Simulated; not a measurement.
# Zn2Li2, r2SCANh: a self-consistent calculation at fixed positions

Program: an electronic-structure code (development build), plane waves with its own PAW datasets. The cell matches entry 1522318 of the Crystallography Open Database, at 0.983 times its volume per atom.

## Input

Lengths are in Å, energies in eV and positions fractional. Keys for the starting density, mixing and convergence are left out.

```yaml
crystal:
  lattice:
    - [0.0, 3.098863, 3.098863]
    - [3.098863, 0.0, 3.098863]
    - [3.098863, 3.098863, 0.0]
  atoms:
    - { symbol: Zn, position: [0.5, 0.5, 0.5] }
    - { symbol: Zn, position: [0.75, 0.75, 0.75] }
    - { symbol: Li, position: [0.0, 0.0, 0.0] }
    - { symbol: Li, position: [0.25, 0.25, 0.25] }
kpoints:
  mp_grid: { grid: [3, 3, 3], shift: [0, 0, 0] }
magnetization:
  spin_polarized: false
scf:
  occupations: { method: fermi_dirac }
hamiltonian:
  pseudopotentials: { kind: paw }
  xc: r2scanh
basis:
  ecutwfc: 500
```

## Result

The hybrid ran on the mesh above. Its free energy and density were then corrected to a 5×5×5 mesh, by adding the change that an r2SCAN run showed between the two meshes.

- Free energy: -7061.1490 eV per cell, -1765.2872 eV per atom (its zero depends on the PAW datasets)
- Valence electrons: 30
- k-points at the start of the run: 4
- Spin: not polarised

Electrons near each atom are the smooth valence density's integral over a sphere (radii in Å: Zn 1.40, Li 1.40). The spheres may overlap, only waves up to 11 Å⁻¹ are summed, and the values aren't ionic charges.

| Atom | Electrons |
|---|---|
| Zn 1 | 11.22 |
| Zn 2 | 11.22 |
| Li 3 | 2.74 |
| Li 4 | 2.74 |

Long-wave Fourier components of the smooth valence density, as its integral over the cell times exp(-iG·r), in electrons:

| h k l | d, Å | Re | Im |
|---|---|---|---|
| 0 0 1 | 3.578 | -7.19 | 7.19 |
| 0 1 0 | 3.578 | -7.19 | 7.19 |
| 1 0 0 | 3.578 | -7.19 | 7.19 |
| 1 1 1 | 3.578 | -7.19 | -7.19 |
| 0 1 -1 | 2.191 | 16.8 | 0.00 |
| 1 0 -1 | 2.191 | 16.8 | 0.00 |
| 1 1 2 | 2.191 | 16.8 | 0.00 |
| 1 2 1 | 2.191 | 16.8 | 0.00 |
| 1 -1 0 | 2.191 | 16.8 | 0.00 |
| 2 1 1 | 2.191 | 16.8 | 0.00 |
| 0 1 2 | 1.869 | -4.58 | -4.58 |
| 0 2 1 | 1.869 | -4.58 | -4.58 |
| 1 0 2 | 1.869 | -4.58 | -4.58 |
| 1 2 2 | 1.869 | -4.58 | 4.58 |

This state isn't known to be the ground state.
